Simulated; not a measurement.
# Co3N2, HSE06: a self-consistent calculation at fixed positions

Program: an electronic-structure code (development build), plane waves with its own PAW datasets. The cell is a crystal's, with a point defect. It was generated, and needn't be a real material.

## Input

Lengths are in Å, energies in eV and positions fractional. Keys for the starting density, mixing and convergence are left out.

```yaml
crystal:
  lattice:
    - [2.829787, 0.009503, 0.002774]
    - [0.015339, 4.577074, -0.030155]
    - [0.004223, -0.028445, 4.325208]
  atoms:
    - { symbol: Co, position: [0.517808, 0.174671, 0.812378], spin: 3.0 }
    - { symbol: Co, position: [0.990634, 0.668492, 0.745647], spin: 3.0 }
    - { symbol: Co, position: [0.586607, 0.817719, 0.168902], spin: 3.0 }
    - { symbol: "N", position: [0.940564, 0.013493, 0.025208] }
    - { symbol: "N", position: [0.494073, 0.508739, 0.603575] }
kpoints:
  mp_grid: { grid: [6, 4, 4], shift: [0, 0, 0] }
magnetization:
  spin_polarized: true
scf:
  occupations: { method: fermi_dirac }
hamiltonian:
  pseudopotentials: { kind: paw }
  xc: hse06
basis:
  ecutwfc: 420
```

## Result

- Free energy: -16135.1293 eV per cell, -3227.0259 eV per atom (its zero depends on the PAW datasets)
- Energy extrapolated to zero smearing: -16135.1250 eV per cell
- Valence electrons: 61
- k-points at the start of the run: 52
- Spin: collinear
- Total spin moment of the cell: about 1.0 μB

Electrons near each atom are the smooth valence density's integral over a sphere (radii in Å: Co 1.39, N 1.02). The spheres may overlap, only waves up to 11 Å⁻¹ are summed, and the values aren't ionic charges. The spin moments are the program's own, from other spheres that don't overlap.

| Atom | Electrons | Spin moment, μB |
|---|---|---|
| Co 1 | 17.85 | -1.87 |
| Co 2 | 18.22 | 1.23 |
| Co 3 | 18.01 | 1.46 |
| N 4 | 5.69 | -0.04 |
| N 5 | 5.27 | -0.03 |

Long-wave Fourier components of the smooth valence density, as its integral over the cell times exp(-iG·r), in electrons:

| h k l | d, Å | Re | Im |
|---|---|---|---|
| 0 1 0 | 4.577 | 5.48 | 12.9 |
| 0 0 1 | 4.325 | 12.9 | 17.0 |
| 0 1 -1 | 3.164 | 1.90 | 8.84 |
| 0 1 1 | 3.123 | 20.4 | -7.55 |
| 1 0 0 | 2.830 | -10.5 | 9.56 |
| 1 1 0 | 2.414 | -13.8 | 14.2 |
| 1 -1 0 | 2.400 | -4.49 | -6.75 |
| 1 0 1 | 2.370 | -1.03 | 11.2 |
| 1 0 -1 | 2.366 | -7.83 | -2.60 |
| 0 2 0 | 2.288 | -13.7 | -10.4 |
| 0 0 2 | 2.163 | -19.7 | -5.08 |
| 1 1 -1 | 2.113 | 16.9 | 1.61 |
| 1 -1 1 | 2.106 | 24.1 | -6.72 |
| 1 1 1 | 2.103 | -26.8 | 0.87 |

This state isn't known to be the ground state. A hybrid can settle in a wrong state on a partly filled d or f shell, so these values are doubtful.
